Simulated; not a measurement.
# HfCo2Sn, a composed functional: a self-consistent calculation at fixed positions

Program: an electronic-structure code (development build), plane waves with its own PAW datasets. The cell is strained, with displaced atoms. It was generated, and needn't be a real material.

## Input

Lengths are in Å, energies in eV and positions fractional. Keys for the starting density, mixing and convergence are left out.

```yaml
crystal:
  lattice:
    - [0.07944, 3.172512, 3.161992]
    - [3.000953, 0.126308, 3.115124]
    - [3.086059, 3.21075, 0.041201]
  atoms:
    - { symbol: Hf, position: [0.995542, 0.019501, 0.993723] }
    - { symbol: Co, position: [0.246688, 0.27102, 0.239311] }
    - { symbol: Co, position: [0.740263, 0.730898, 0.757723] }
    - { symbol: Sn, position: [0.476797, 0.515148, 0.489338] }
kpoints:
  mp_grid: { grid: [5, 5, 5], shift: [0.0, 0.0, 0.0] }
magnetization:
  spin_polarized: false
scf:
  occupations: { method: fermi_dirac }
  lower_state_search: "off"
hamiltonian:
  pseudopotentials: { kind: paw }
  xc: { exchange: rpw86, correlation: pbe }
basis:
  ecutwfc: 420
```

## Result

- Free energy: -32171.7610 eV per cell, -8042.9402 eV per atom (its zero depends on the PAW datasets)
- Energy extrapolated to zero smearing: -32171.6916 eV per cell
- Valence electrons: 74
- k-points at the start of the run: 63
- Spin: not polarised

Electrons near each atom are the smooth valence density's integral over a sphere (radii in Å: Hf 1.40, Co 1.39, Sn 1.40). The spheres may overlap, only waves up to 11 Å⁻¹ are summed, and the values aren't ionic charges.

| Atom | Electrons |
|---|---|
| Hf 1 | 24.24 |
| Co 2 | 16.97 |
| Co 3 | 17.01 |
| Sn 4 | 12.61 |

Long-wave Fourier components of the smooth valence density, as the integral over the cell of the density times exp(-iG·r), in electrons:

| h k l | d, Å | Re | Im |
|---|---|---|---|
| 1 1 1 | 3.652 | 12.5 | -2.09 |
| 0 0 1 | 3.591 | 11.6 | 0.15 |
| 1 0 0 | 3.527 | 9.43 | -0.83 |
| 0 1 0 | 3.459 | 6.28 | -1.43 |
| 1 0 1 | 3.124 | 0.27 | 1.70 |
| 1 1 0 | 3.117 | 0.64 | -2.17 |
| 0 1 1 | 3.001 | 0.19 | -1.77 |
| 2 1 1 | 2.238 | 40.3 | 2.97 |
| 1 1 2 | 2.225 | 40.4 | 2.00 |
| 0 1 -1 | 2.176 | 39.0 | -3.37 |
| 1 0 -1 | 2.165 | 39.4 | 0.95 |
| 1 2 1 | 2.159 | 38.6 | -1.42 |
| 1 -1 0 | 2.108 | 37.9 | 4.18 |
| 2 1 2 | 1.920 | 5.96 | -1.53 |

This state isn't known to be the ground state. Spin polarisation was switched off, and a magnetic state may lie much lower.
